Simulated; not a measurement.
# O2Na5SNi, r2SCAN: a self-consistent calculation at fixed positions

Program: an electronic-structure code (development build), plane waves with its own PAW datasets. The cell is strained, with displaced atoms. It was generated, and needn't be a real material.

## Input

Lengths are in Å, energies in eV and positions fractional. Keys for the starting density, mixing and convergence are left out.

```yaml
crystal:
  lattice:
    - [4.577853, 0.013225, -0.049389]
    - [0.013225, 4.624907, -0.196457]
    - [-0.087758, -0.349077, 7.563181]
  atoms:
    - { symbol: O, position: [0.043322, 0.953095, 0.211568] }
    - { symbol: O, position: [0.963098, 0.992611, 0.768374] }
    - { symbol: Na, position: [0.025657, 0.515717, 0.249107] }
    - { symbol: Na, position: [0.505949, 0.988808, 0.270658] }
    - { symbol: Na, position: [0.032284, 0.504106, 0.735556] }
    - { symbol: Na, position: [0.489534, 0.998068, 0.737536] }
    - { symbol: S, position: [0.514352, 0.488048, 0.479562] }
    - { symbol: Na, position: [0.998836, 0.023229, 0.492249] }
    - { symbol: Ni, position: [0.003707, 0.98927, 0.010479] }
kpoints:
  mp_grid: { grid: [4, 4, 3], shift: [0.0, 0.0, 0.5] }
magnetization:
  spin_polarized: false
scf:
  occupations: { method: fermi_dirac }
  lower_state_search: "off"
hamiltonian:
  pseudopotentials: { kind: paw }
  xc: r2scan
basis:
  ecutwfc: 500
```

## Result

- Free energy: -15335.7432 eV per cell, -1703.9715 eV per atom (its zero depends on the PAW datasets)
- Energy extrapolated to zero smearing: -15335.6330 eV per cell
- Valence electrons: 81
- k-points at the start of the run: 26
- Spin: not polarised

Electrons near each atom are the smooth valence density's integral over a sphere (radii in Å: O 0.95, Na 1.40, S 1.32, Ni 1.38). The spheres may overlap, only waves up to 11 Å⁻¹ are summed, and the values aren't ionic charges.

| Atom | Electrons |
|---|---|
| O 1 | 5.93 |
| O 2 | 5.69 |
| Na 3 | 8.48 |
| Na 4 | 8.46 |
| Na 5 | 8.35 |
| Na 6 | 8.41 |
| S 7 | 5.31 |
| Na 8 | 8.56 |
| Ni 9 | 18.97 |

Long-wave Fourier components of the smooth valence density, as its integral over the cell times exp(-iG·r), in electrons:

| h k l | d, Å | Re | Im |
|---|---|---|---|
| 0 0 1 | 7.540 | 2.92 | -2.06 |
| 0 1 0 | 4.611 | 29.7 | 3.04 |
| 1 0 0 | 4.577 | 29.4 | -3.07 |
| 0 1 -1 | 4.098 | 10.7 | 3.08 |
| 1 0 -1 | 3.951 | 15.9 | -0.10 |
| 1 0 1 | 3.875 | 12.7 | -1.54 |
| 0 1 1 | 3.788 | 14.5 | 2.23 |
| 0 0 2 | 3.770 | -12.5 | -2.20 |
| 1 1 0 | 3.255 | 6.27 | 3.61 |
| 1 -1 0 | 3.241 | 5.20 | -0.41 |
| 1 1 -1 | 3.077 | 8.36 | 3.35 |
| 0 1 -2 | 3.054 | 8.38 | -2.16 |
| 1 -1 1 | 3.030 | 4.54 | -3.24 |
| 1 0 -2 | 2.942 | 10.5 | 7.29 |

This state isn't known to be the ground state.
